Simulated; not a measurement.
# BiFe, a composed functional: a self-consistent calculation at fixed positions

Program: an electronic-structure code (development build), plane waves with its own PAW datasets. The cell is a known structure type with other elements put in, at an estimated volume. It was generated, and needn't be a real material.

## Input

Lengths are in Å, energies in eV and positions fractional. Keys for the starting density, mixing and convergence are left out.

```yaml
crystal:
  lattice:
    - [0.0, 2.873884, 2.873884]
    - [2.873884, 0.0, 2.873884]
    - [2.873884, 2.873884, 0.0]
  atoms:
    - { symbol: Bi, position: [0.0, 0.0, 0.0] }
    - { symbol: Fe, position: [0.5, 0.5, 0.5] }
kpoints:
  mp_grid: { grid: [5, 5, 5], shift: [0.0, 0.0, 0.0] }
magnetization:
  spin_polarized: false
scf:
  occupations: { method: methfessel_paxton, width: 0.0405 }
  lower_state_search: "off"
hamiltonian:
  pseudopotentials: { kind: paw }
  xc: { exchange: rpw86, correlation: lda }
basis:
  ecutwfc: 420
```

## Result

- Free energy: -17112.1665 eV per cell, -8556.0832 eV per atom (its zero depends on the PAW datasets)
- Energy extrapolated to zero smearing: -17112.1661 eV per cell
- Valence electrons: 31
- k-points at the start of the run: 10
- Spin: not polarised

Electrons near each atom are the smooth valence density's integral over a sphere (radii in Å: Bi 1.40, Fe 1.40). The spheres may overlap, only waves up to 11 Å⁻¹ are summed, and the values aren't ionic charges.

| Atom | Electrons |
|---|---|
| Bi 1 | 12.89 |
| Fe 2 | 15.36 |

Long-wave Fourier components of the smooth valence density, as its integral over the cell times exp(-iG·r), in electrons:

| h k l | d, Å | Re | Im |
|---|---|---|---|
| 0 0 1 | 3.318 | -3.38 | 0.00 |
| 0 1 0 | 3.318 | -3.38 | 0.00 |
| 1 0 0 | 3.318 | -3.38 | 0.00 |
| 1 1 1 | 3.318 | -3.38 | 0.00 |
| 0 1 1 | 2.874 | 18.7 | 0.00 |
| 1 0 1 | 2.874 | 18.7 | 0.00 |
| 1 1 0 | 2.874 | 18.7 | 0.00 |
| 0 1 -1 | 2.032 | 13.1 | 0.00 |
| 1 0 -1 | 2.032 | 13.1 | 0.00 |
| 1 1 2 | 2.032 | 13.1 | 0.00 |
| 1 2 1 | 2.032 | 13.1 | 0.00 |
| 1 -1 0 | 2.032 | 13.1 | 0.00 |
| 2 1 1 | 2.032 | 13.1 | 0.00 |
| 0 1 2 | 1.733 | -4.06 | 0.00 |

This state isn't known to be the ground state.
